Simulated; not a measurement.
# O4ClBi2Dy, r2SCAN: a self-consistent calculation at fixed positions

Program: an electronic-structure code (development build), plane waves with its own PAW datasets. The cell is strained, with displaced atoms. It was generated, and needn't be a real material.

## Input

Lengths are in Å, energies in eV and positions fractional. Keys for the starting density, mixing and convergence are left out.

```yaml
crystal:
  lattice:
    - [3.887432, -0.004687, -0.000985]
    - [-0.004687, 3.868602, 0.01067]
    - [-0.002271, 0.024611, 8.871537]
  atoms:
    - { symbol: O, position: [0.557664, 0.964546, 0.830588] }
    - { symbol: O, position: [0.992913, 0.439409, 0.842776] }
    - { symbol: O, position: [0.523917, 0.020851, 0.163855] }
    - { symbol: O, position: [0.957365, 0.5043, 0.161284] }
    - { symbol: Cl, position: [0.990015, 0.045199, 0.517605] }
    - { symbol: Bi, position: [0.508679, 0.512728, 0.727697] }
    - { symbol: Bi, position: [0.494375, 0.504699, 0.270357] }
    - { symbol: Dy, position: [0.032105, 0.965324, 0.001108] }
kpoints:
  mp_grid: { grid: [5, 5, 2], shift: [0.5, 0.0, 0.0] }
magnetization:
  spin_polarized: false
scf:
  occupations: { method: fermi_dirac }
  lower_state_search: standard
hamiltonian:
  pseudopotentials: { kind: paw }
  xc: r2scan
basis:
  ecutwfc: 500
```

## Result

- Free energy: -38798.9708 eV per cell, -4849.8714 eV per atom (its zero depends on the PAW datasets)
- Energy extrapolated to zero smearing: -38798.8464 eV per cell
- Valence electrons: 81
- k-points at the start of the run: 26
- Spin: not polarised

Electrons near each atom are the smooth valence density's integral over a sphere (radii in Å: O 0.95, Cl 1.28, Bi 1.40, Dy 1.40). The spheres may overlap, only waves up to 11 Å⁻¹ are summed, and the values aren't ionic charges.

| Atom | Electrons |
|---|---|
| O 1 | 5.79 |
| O 2 | 5.74 |
| O 3 | 5.77 |
| O 4 | 5.78 |
| Cl 5 | 6.21 |
| Bi 6 | 12.89 |
| Bi 7 | 12.88 |
| Dy 8 | 17.80 |

Long-wave Fourier components of the smooth valence density, as its integral over the cell times exp(-iG·r), in electrons:

| h k l | d, Å | Re | Im |
|---|---|---|---|
| 0 0 1 | 8.871 | 20.6 | 0.61 |
| 0 0 2 | 4.436 | -9.69 | -1.67 |
| 1 0 0 | 3.887 | -0.14 | 1.71 |
| 0 1 0 | 3.869 | -0.34 | 1.58 |
| 1 0 -1 | 3.561 | 13.3 | -1.62 |
| 1 0 1 | 3.560 | 11.6 | -0.39 |
| 0 1 1 | 3.553 | 11.7 | 4.15 |
| 0 1 -1 | 3.539 | 11.9 | 2.58 |
| 0 0 3 | 2.957 | -2.57 | 0.87 |
| 1 0 -2 | 2.924 | 30.4 | -3.96 |
| 0 1 2 | 2.924 | 29.3 | 0.57 |
| 1 0 2 | 2.923 | 31.1 | -4.25 |
| 0 1 -2 | 2.908 | 28.8 | 2.03 |
| 1 -1 0 | 2.745 | 11.8 | -0.46 |

This state isn't known to be the ground state.
